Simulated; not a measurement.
# BaPt2Sn2, PBE: a self-consistent calculation at fixed positions

Program: an electronic-structure code (development build), plane waves with its own PAW datasets. The cell is a known structure type with other elements put in, then strained and with its atoms displaced. It was generated, and needn't be a real material.

## Input

Lengths are in Å, energies in eV and positions fractional. Keys for the starting density, mixing and convergence are left out.

```yaml
crystal:
  lattice:
    - [-0.034838, 4.754226, 0.124283]
    - [4.711036, -0.034838, 0.007662]
    - [2.329059, 2.21306, -5.220059]
  atoms:
    - { symbol: Ba, position: [0.985701, 0.991246, 0.002268] }
    - { symbol: Pt, position: [0.772718, 0.266161, 0.467894] }
    - { symbol: Pt, position: [0.265583, 0.77012, 0.436152] }
    - { symbol: Sn, position: [0.409343, 0.314362, 0.253036] }
    - { symbol: Sn, position: [0.675404, 0.631037, 0.758773] }
kpoints:
  mp_grid: { grid: [4, 4, 4], shift: [0.5, 0.5, 0.5] }
magnetization:
  spin_polarized: false
scf:
  occupations: { method: fermi_dirac }
  lower_state_search: "off"
hamiltonian:
  pseudopotentials: { kind: paw }
  xc: pbe
basis:
  ecutwfc: 420
```

## Result

- Free energy: -43045.8045 eV per cell, -8609.1609 eV per atom (its zero depends on the PAW datasets)
- Energy extrapolated to zero smearing: -43045.7497 eV per cell
- Valence electrons: 74
- k-points at the start of the run: 32
- Spin: not polarised

Electrons near each atom are the smooth valence density's integral over a sphere (radii in Å: Ba 1.40, Pt 1.40, Sn 1.40). The spheres may overlap, only waves up to 11 Å⁻¹ are summed, and the values aren't ionic charges.

| Atom | Electrons |
|---|---|
| Ba 1 | 7.44 |
| Pt 2 | 17.00 |
| Pt 3 | 17.08 |
| Sn 4 | 12.73 |
| Sn 5 | 12.37 |

Long-wave Fourier components of the smooth valence density, as its integral over the cell times exp(-iG·r), in electrons:

| h k l | d, Å | Re | Im |
|---|---|---|---|
| 0 0 1 | 5.280 | -21.7 | -9.13 |
| 1 0 0 | 4.421 | -7.28 | 4.19 |
| 0 1 0 | 4.308 | -5.15 | -1.65 |
| 0 1 1 | 4.296 | -9.46 | -1.70 |
| 1 0 1 | 4.246 | -12.7 | 4.46 |
| 1 -1 0 | 3.369 | -3.92 | -7.26 |
| 1 1 1 | 3.320 | -2.74 | -3.31 |
| 1 0 -1 | 2.904 | 15.9 | -2.97 |
| 1 -1 -1 | 2.887 | 25.7 | -7.23 |
| 1 1 0 | 2.863 | 19.3 | -4.02 |
| 0 1 -1 | 2.825 | 13.3 | 3.79 |
| 0 1 2 | 2.815 | 7.47 | -0.92 |
| 1 -1 1 | 2.796 | 20.3 | 6.94 |
| 1 1 2 | 2.761 | 25.5 | 6.65 |

This state isn't known to be the ground state.
